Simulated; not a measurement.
# Nb4Hf6Ga6, a composed functional: a self-consistent calculation at fixed positions

Program: an electronic-structure code (development build), plane waves with its own PAW datasets. The cell is disordered. It was generated, and needn't be a real material.

## Input

Lengths are in Å, energies in eV and positions fractional. Keys for the starting density, mixing and convergence are left out.

```yaml
crystal:
  lattice:
    - [7.142344, 0.086546, -1.008979]
    - [0.283582, 6.307647, -0.764869]
    - [0.149609, -0.669561, 6.909294]
  atoms:
    - { symbol: Nb, position: [0.866562, 0.584756, 0.388236] }
    - { symbol: Nb, position: [0.975426, 0.41646, 0.735995] }
    - { symbol: Nb, position: [0.828876, 0.19222, 0.990263] }
    - { symbol: Nb, position: [0.478837, 0.888, 0.704412] }
    - { symbol: Hf, position: [0.572354, 0.315166, 0.676853] }
    - { symbol: Hf, position: [0.318497, 0.614903, 0.921647] }
    - { symbol: Hf, position: [0.002909, 0.027212, 0.433936] }
    - { symbol: Hf, position: [0.210617, 0.239188, 0.165786] }
    - { symbol: Hf, position: [0.469407, 0.588733, 0.325721] }
    - { symbol: Hf, position: [0.667779, 0.830897, 0.090026] }
    - { symbol: Ga, position: [0.136106, 0.937487, 0.780456] }
    - { symbol: Ga, position: [0.684939, 0.222784, 0.318396] }
    - { symbol: Ga, position: [0.202178, 0.586435, 0.547208] }
    - { symbol: Ga, position: [0.449407, 0.013591, 0.371356] }
    - { symbol: Ga, position: [0.027056, 0.851908, 0.05644] }
    - { symbol: Ga, position: [0.835124, 0.815762, 0.755987] }
kpoints:
  mp_grid: { grid: [3, 3, 3], shift: [0.5, 0.5, 0.0] }
magnetization:
  spin_polarized: false
scf:
  occupations: { method: fermi_dirac }
  lower_state_search: "off"
hamiltonian:
  pseudopotentials: { kind: paw }
  xc:
    exchange: { pbe: { weight: 1.0, kappa: 1.113, mu: 0.1553 } }
    correlation: pbe
basis:
  ecutwfc: 420
```

## Result

- Free energy: -134372.6995 eV per cell, -8398.2937 eV per atom (its zero depends on the PAW datasets)
- Energy extrapolated to zero smearing: -134372.4611 eV per cell
- Valence electrons: 286
- k-points at the start of the run: 14
- Spin: not polarised

Electrons near each atom are the smooth valence density's integral over a sphere (radii in Å: Nb 1.40, Hf 1.40, Ga 1.40). The spheres may overlap, only waves up to 11 Å⁻¹ are summed, and the values aren't ionic charges.

| Atom | Electrons |
|---|---|
| Nb 1 | 11.42 |
| Nb 2 | 11.42 |
| Nb 3 | 11.51 |
| Nb 4 | 11.50 |
| Hf 5 | 24.05 |
| Hf 6 | 24.28 |
| Hf 7 | 24.05 |
| Hf 8 | 23.94 |
| Hf 9 | 24.27 |
| Hf 10 | 24.22 |
| Ga 11 | 12.66 |
| Ga 12 | 12.69 |
| Ga 13 | 12.55 |
| Ga 14 | 12.56 |
| Ga 15 | 12.69 |
| Ga 16 | 12.68 |

Long-wave Fourier components of the smooth valence density, as its integral over the cell times exp(-iG·r), in electrons:

| h k l | d, Å | Re | Im |
|---|---|---|---|
| 1 0 0 | 7.154 | -10.7 | -4.72 |
| 0 0 1 | 6.744 | -2.44 | -12.4 |
| 0 1 0 | 6.205 | 8.93 | 14.7 |
| 1 0 -1 | 5.190 | 2.77 | -13.1 |
| 0 1 -1 | 5.128 | 15.5 | 30.5 |
| 1 1 0 | 4.805 | 34.5 | 12.3 |
| 1 0 1 | 4.666 | 4.21 | 1.98 |
| 1 -1 0 | 4.578 | 27.0 | 24.8 |
| 1 1 -1 | 4.429 | 3.00 | -15.7 |
| 0 1 1 | 4.156 | -4.15 | 8.97 |
| 1 -1 1 | 3.947 | 32.8 | -4.86 |
| 1 -1 -1 | 3.646 | -10.3 | 64.7 |
| 2 0 0 | 3.577 | 16.0 | -11.8 |
| 1 1 1 | 3.544 | -36.0 | 22.0 |

This state isn't known to be the ground state.
